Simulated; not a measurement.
# NiCr2S4, r2SCAN: a self-consistent calculation at fixed positions

Program: an electronic-structure code (development build), plane waves with its own PAW datasets. The cell is strained, with displaced atoms. It was generated, and needn't be a real material.

## Input

Lengths are in Å, energies in eV and positions fractional. Keys for the starting density, mixing and convergence are left out.

```yaml
crystal:
  lattice:
    - [-0.072498, 3.444009, 0.055842]
    - [6.160794, -0.125918, -0.059124]
    - [-2.955351, 1.691867, -5.287113]
  atoms:
    - { symbol: Ni, position: [0.484499, 0.504453, 0.003448] }
    - { symbol: Cr, position: [0.245611, 0.770522, 0.516267] }
    - { symbol: Cr, position: [0.74354, 0.235, 0.49006] }
    - { symbol: S, position: [0.860738, 0.472974, 0.266859] }
    - { symbol: S, position: [0.140384, 0.521084, 0.740809] }
    - { symbol: S, position: [0.399174, 0.942528, 0.235212] }
    - { symbol: S, position: [0.605475, 0.055348, 0.761491] }
kpoints:
  mp_grid: { grid: [5, 4, 4], shift: [0.0, 0.5, 0.0] }
magnetization:
  spin_polarized: true
scf:
  occupations: { method: fermi_dirac }
hamiltonian:
  pseudopotentials: { kind: paw }
  xc: r2scan
basis:
  ecutwfc: 500
```

## Result

- Free energy: -16239.7816 eV per cell, -2319.9688 eV per atom (its zero depends on the PAW datasets)
- Energy extrapolated to zero smearing: -16239.7661 eV per cell
- Valence electrons: 70
- k-points at the start of the run: 40
- Spin: collinear
- Total spin moment of the cell: about 4.0 μB

Electrons near each atom are the smooth valence density's integral over a sphere (radii in Å: Ni 1.38, Cr 1.40, S 1.32). The spheres may overlap, only waves up to 11 Å⁻¹ are summed, and the values aren't ionic charges. The spin moments are the program's own, from other spheres that don't overlap.

| Atom | Electrons | Spin moment, μB |
|---|---|---|
| Ni 1 | 17.62 | -1.26 |
| Cr 2 | 13.38 | 2.65 |
| Cr 3 | 13.43 | 2.63 |
| S 4 | 5.51 | -0.14 |
| S 5 | 5.53 | -0.14 |
| S 6 | 5.45 | -0.15 |
| S 7 | 5.46 | -0.14 |

Long-wave Fourier components of the smooth valence density, as the integral over the cell of the density times exp(-iG·r), in electrons:

| h k l | d, Å | Re | Im |
|---|---|---|---|
| 0 1 0 | 5.423 | -13.9 | 0.29 |
| 0 0 1 | 5.341 | -7.74 | 0.15 |
| 0 1 -1 | 5.244 | -17.2 | 0.20 |
| 1 0 0 | 3.306 | -15.1 | -1.32 |
| 1 0 1 | 3.244 | -11.9 | -1.16 |
| 0 1 1 | 3.135 | -15.4 | 0.87 |
| 0 2 -1 | 3.076 | 27.2 | -0.89 |
| 1 -1 1 | 3.056 | 27.2 | 2.20 |
| 0 1 -2 | 3.031 | -14.7 | 0.19 |
| 1 1 0 | 2.953 | 26.3 | 1.23 |
| 0 2 0 | 2.711 | 3.34 | 0.07 |
| 1 -1 0 | 2.709 | -11.9 | 0.88 |
| 0 0 2 | 2.670 | 21.5 | -1.12 |
| 0 2 -2 | 2.622 | -11.3 | -0.53 |

This state isn't known to be the ground state.
